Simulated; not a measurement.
# CuO2Ca2Br2, PBE: a self-consistent calculation at fixed positions

Program: an electronic-structure code (development build), plane waves with its own PAW datasets. The cell is disordered. It was generated, and needn't be a real material.

## Input

Lengths are in Å, energies in eV and positions fractional. Keys for the starting density, mixing and convergence are left out.

```yaml
crystal:
  lattice:
    - [5.702375, -0.133732, -0.217335]
    - [-0.524083, 5.437051, -0.441119]
    - [-0.032101, 0.95474, 4.713418]
  atoms:
    - { symbol: Cu, position: [0.168847, 0.456819, 0.961214] }
    - { symbol: O, position: [0.869136, 0.131379, 0.726423] }
    - { symbol: O, position: [0.93319, 0.874965, 0.137298] }
    - { symbol: Ca, position: [0.618291, 0.629597, 0.658817] }
    - { symbol: Ca, position: [0.402049, 0.973793, 0.089572] }
    - { symbol: Br, position: [0.106704, 0.86147, 0.583744] }
    - { symbol: Br, position: [0.770351, 0.36594, 0.218973] }
kpoints:
  mp_grid: { grid: [3, 4, 4], shift: [0.0, 0.5, 0.0] }
magnetization:
  spin_polarized: false
scf:
  occupations: { method: fermi_dirac }
  lower_state_search: "off"
hamiltonian:
  pseudopotentials: { kind: paw }
  xc: pbe
basis:
  ecutwfc: 420
```

## Result

- Free energy: -16957.2621 eV per cell, -2422.4660 eV per atom (its zero depends on the PAW datasets)
- Energy extrapolated to zero smearing: -16957.1865 eV per cell
- Valence electrons: 65
- k-points at the start of the run: 24
- Spin: not polarised

Electrons near each atom are the smooth valence density's integral over a sphere (radii in Å: Cu 1.40, O 0.95, Ca 1.40, Br 1.40). The spheres may overlap, only waves up to 11 Å⁻¹ are summed, and the values aren't ionic charges.

| Atom | Electrons |
|---|---|
| Cu 1 | 18.15 |
| O 2 | 5.34 |
| O 3 | 5.35 |
| Ca 4 | 8.37 |
| Ca 5 | 8.40 |
| Br 6 | 6.06 |
| Br 7 | 6.09 |

Long-wave Fourier components of the smooth valence density, as its integral over the cell times exp(-iG·r), in electrons:

| h k l | d, Å | Re | Im |
|---|---|---|---|
| 1 0 0 | 5.666 | 10.0 | -6.01 |
| 0 1 0 | 5.408 | -6.82 | 2.27 |
| 0 0 1 | 4.772 | 18.3 | 5.18 |
| 1 -1 0 | 4.149 | -2.28 | 9.81 |
| 0 1 1 | 3.800 | -8.38 | -12.5 |
| 1 0 -1 | 3.716 | 4.77 | -16.9 |
| 1 1 0 | 3.712 | -2.30 | 2.70 |
| 1 0 1 | 3.588 | 6.04 | -13.6 |
| 0 1 -1 | 3.392 | -7.49 | 0.74 |
| 1 -1 -1 | 3.323 | 2.66 | 6.45 |
| 1 1 1 | 3.011 | -14.0 | 14.1 |
| 1 -1 1 | 2.969 | -19.0 | 17.0 |
| 1 1 -1 | 2.855 | -15.3 | 9.07 |
| 2 0 0 | 2.833 | -4.97 | -6.80 |

This state isn't known to be the ground state.
